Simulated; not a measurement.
# O3FLi2Cr2, a composed functional: a self-consistent calculation at fixed positions

Program: an electronic-structure code (development build), plane waves with its own PAW datasets. The cell is a crystal's, with a point defect. It was generated, and needn't be a real material.

## Input

Lengths are in Å, energies in eV and positions fractional. Keys for the starting density, mixing and convergence are left out.

```yaml
crystal:
  lattice:
    - [4.614532, 2.479996, -0.064336]
    - [-1.581404, 2.554866, 0.073129]
    - [-0.092358, -1.616543, 4.834422]
  atoms:
    - { symbol: O, position: [0.117953, 0.340104, 0.717984] }
    - { symbol: O, position: [0.619752, 0.890091, 0.732373] }
    - { symbol: O, position: [0.377024, 0.15308, 0.263179] }
    - { symbol: F, position: [0.867438, 0.644743, 0.243104] }
    - { symbol: Li, position: [0.981349, 0.976689, 0.987017] }
    - { symbol: Li, position: [0.501177, 0.550823, 0.034639] }
    - { symbol: Cr, position: [0.23441, 0.740512, 0.497934] }
    - { symbol: Cr, position: [0.795411, 0.257438, 0.50502] }
kpoints:
  mp_grid: { grid: [4, 6, 4], shift: [0.0, 0.5, 0.0] }
magnetization:
  spin_polarized: false
scf:
  occupations: { method: cold, width: 0.0646 }
  lower_state_search: "off"
hamiltonian:
  pseudopotentials: { kind: paw }
  xc: { exchange: r2scan, correlation: pbesol }
basis:
  ecutwfc: 500
```

## Result

- Free energy: -9708.0240 eV per cell, -1213.5030 eV per atom (its zero depends on the PAW datasets)
- Energy extrapolated to zero smearing: -9708.0235 eV per cell
- Valence electrons: 59
- k-points at the start of the run: 48
- Spin: not polarised

Electrons near each atom are the smooth valence density's integral over a sphere (radii in Å: O 0.95, F 0.96, Li 1.40, Cr 1.40). The spheres may overlap, only waves up to 11 Å⁻¹ are summed, and the values aren't ionic charges.

| Atom | Electrons |
|---|---|
| O 1 | 5.82 |
| O 2 | 5.67 |
| O 3 | 5.69 |
| F 4 | 6.82 |
| Li 5 | 3.19 |
| Li 6 | 3.23 |
| Cr 7 | 13.67 |
| Cr 8 | 13.89 |

Long-wave Fourier components of the smooth valence density, as its integral over the cell times exp(-iG·r), in electrons:

| h k l | d, Å | Re | Im |
|---|---|---|---|
| 1 0 0 | 5.125 | 4.77 | 0.79 |
| 0 0 1 | 4.855 | -20.5 | -1.06 |
| 1 0 -1 | 3.936 | -4.18 | 1.09 |
| 1 0 1 | 3.220 | -3.38 | 1.51 |
| 0 1 0 | 2.903 | -0.60 | 0.49 |
| 0 1 -1 | 2.825 | -1.08 | -0.60 |
| 1 -1 0 | 2.652 | -11.8 | 1.27 |
| 2 0 0 | 2.563 | -11.6 | 4.25 |
| 1 1 -1 | 2.485 | -13.1 | 0.39 |
| 2 0 -1 | 2.478 | 1.70 | -1.98 |
| 1 -1 1 | 2.464 | 3.04 | -3.91 |
| 0 0 2 | 2.428 | 3.39 | -2.87 |
| 1 1 0 | 2.416 | 2.61 | -1.14 |
| 1 0 -2 | 2.384 | 1.82 | -0.79 |

This state isn't known to be the ground state.
